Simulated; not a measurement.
# Fe2Cl2O2, r2SCAN0: a self-consistent calculation at fixed positions

Program: an electronic-structure code (development build), plane waves with its own PAW datasets. The cell is a known structure type with other elements put in, at an estimated volume. It was generated, and needn't be a real material.

## Input

Lengths are in Å, energies in eV and positions fractional. Keys for the starting density, mixing and convergence are left out.

```yaml
crystal:
  lattice:
    - [3.72522, 0.0, 0.0]
    - [0.0, 3.252176, 0.0]
    - [0.0, 0.0, 7.795367]
  atoms:
    - { symbol: Fe, position: [0.0, 0.5, 0.1148], spin: 4.0 }
    - { symbol: Fe, position: [0.5, 0.0, 0.8852], spin: 4.0 }
    - { symbol: Cl, position: [0.0, 0.0, 0.3279], spin: 0.0 }
    - { symbol: Cl, position: [0.5, 0.5, 0.6721], spin: 0.0 }
    - { symbol: O, position: [0.0, 0.0, 0.9542], spin: 0.0 }
    - { symbol: O, position: [0.5, 0.5, 0.0458], spin: 0.0 }
kpoints:
  mp_grid: { grid: [3, 3, 1], shift: [0, 0, 0] }
magnetization:
  spin_polarized: true
scf:
  occupations: { method: fermi_dirac, width: 0.0214 }
hamiltonian:
  pseudopotentials: { kind: paw }
  xc: r2scan0
basis:
  ecutwfc: 500
```

## Result

The hybrid ran on the mesh above. Its free energy and density were then corrected to a 5×6×3 mesh, by adding the change that an r2SCAN run showed between the two meshes.

- Free energy: -12275.3469 eV per cell, -2045.8912 eV per atom (its zero depends on the PAW datasets)
- Valence electrons: 58
- k-points at the start of the run: 4
- Spin: collinear
- Total spin moment of the cell: about 10.0 μB

Electrons near each atom are the smooth valence density's integral over a sphere (radii in Å: Fe 1.40, Cl 1.28, O 0.95). The spheres may overlap, only waves up to 11 Å⁻¹ are summed, and the values aren't ionic charges. The spin moments are the program's own, from other spheres that don't overlap.

| Atom | Electrons | Spin moment, μB |
|---|---|---|
| Fe 1 | 15.74 | 4.03 |
| Fe 2 | 15.74 | 4.03 |
| Cl 3 | 6.31 | 0.18 |
| Cl 4 | 6.31 | 0.18 |
| O 5 | 5.86 | 0.41 |
| O 6 | 5.86 | 0.41 |

Long-wave Fourier components of the smooth valence density, as its integral over the cell times exp(-iG·r), in electrons:

| h k l | d, Å | Re | Im |
|---|---|---|---|
| 0 0 1 | 7.795 | 27.4 | 0.00 |
| 0 0 2 | 3.898 | 6.55 | 0.00 |
| 1 0 1 | 3.361 | 0.00 | -19.9 |
| 1 0 -1 | 3.361 | 0.00 | 19.9 |
| 0 1 1 | 3.001 | 0.00 | 10.9 |
| 0 1 -1 | 3.001 | 0.00 | -10.9 |
| 1 0 2 | 2.693 | 0.00 | -11.3 |
| 1 0 -2 | 2.693 | 0.00 | 11.3 |
| 0 0 3 | 2.599 | -0.58 | 0.00 |
| 0 1 2 | 2.497 | 0.00 | 28.2 |
| 0 1 -2 | 2.497 | 0.00 | -28.2 |
| 1 1 0 | 2.450 | -6.91 | 0.00 |
| 1 -1 0 | 2.450 | -6.91 | 0.00 |
| 1 1 1 | 2.337 | -9.12 | 0.00 |

This state isn't known to be the ground state. A hybrid can settle in a wrong state on a partly filled d or f shell, so these values are doubtful.
